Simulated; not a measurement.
# Ge4S4, r2SCAN: a self-consistent calculation at fixed positions

Program: an electronic-structure code (development build), plane waves with its own PAW datasets. The cell is strained, with displaced atoms. It was generated, and needn't be a real material.

## Input

Lengths are in Å, energies in eV and positions fractional. Keys for the starting density, mixing and convergence are left out.

```yaml
crystal:
  lattice:
    - [10.585652, -0.005656, 0.005773]
    - [-0.001967, 3.679153, 0.000202]
    - [0.002369, 0.000238, 4.338448]
  atoms:
    - { symbol: Ge, position: [0.623707, 0.275723, 0.374856] }
    - { symbol: Ge, position: [0.875133, 0.741528, 0.869913] }
    - { symbol: Ge, position: [0.128186, 0.24477, 0.127866] }
    - { symbol: Ge, position: [0.377025, 0.766444, 0.615199] }
    - { symbol: S, position: [0.845198, 0.225327, 0.514787] }
    - { symbol: S, position: [0.652547, 0.725469, 0.009394] }
    - { symbol: S, position: [0.345003, 0.260279, 0.999212] }
    - { symbol: S, position: [0.144114, 0.760789, 0.516381] }
kpoints:
  mp_grid: { grid: [2, 5, 4], shift: [0.5, 0.5, 0.5] }
magnetization:
  spin_polarized: false
scf:
  occupations: { method: gaussian, width: 0.0119 }
  lower_state_search: "off"
hamiltonian:
  pseudopotentials: { kind: paw }
  xc: r2scan
basis:
  ecutwfc: 500
```

## Result

- Free energy: -20836.7344 eV per cell, -2604.5918 eV per atom (its zero depends on the PAW datasets)
- Energy extrapolated to zero smearing: -20836.7344 eV per cell
- Valence electrons: 80
- k-points at the start of the run: 20
- Spin: not polarised

Electrons near each atom are the smooth valence density's integral over a sphere (radii in Å: Ge 1.40, S 1.32). The spheres may overlap, only waves up to 11 Å⁻¹ are summed, and the values aren't ionic charges.

| Atom | Electrons |
|---|---|
| Ge 1 | 12.74 |
| Ge 2 | 12.73 |
| Ge 3 | 12.71 |
| Ge 4 | 12.61 |
| S 5 | 5.37 |
| S 6 | 5.36 |
| S 7 | 5.35 |
| S 8 | 5.32 |

Long-wave Fourier components of the smooth valence density, as the integral over the cell of the density times exp(-iG·r), in electrons:

| h k l | d, Å | Re | Im |
|---|---|---|---|
| 1 0 0 | 10.586 | -0.12 | 0.02 |
| 2 0 0 | 5.293 | -5.82 | -0.26 |
| 0 0 1 | 4.338 | -0.81 | 0.15 |
| 1 0 1 | 4.016 | 12.8 | 1.00 |
| 1 0 -1 | 4.013 | 14.1 | -1.15 |
| 0 1 0 | 3.679 | -0.82 | 0.04 |
| 3 0 0 | 3.529 | -0.71 | -0.09 |
| 1 -1 0 | 3.476 | 1.59 | -2.77 |
| 1 1 0 | 3.474 | 0.55 | -2.29 |
| 2 0 1 | 3.357 | -29.5 | -0.20 |
| 2 0 -1 | 3.353 | 27.8 | -0.60 |
| 2 -1 0 | 3.022 | 28.4 | 1.25 |
| 2 1 0 | 3.019 | -28.4 | 3.02 |
| 0 1 1 | 2.806 | -26.5 | 0.62 |

This state isn't known to be the ground state.
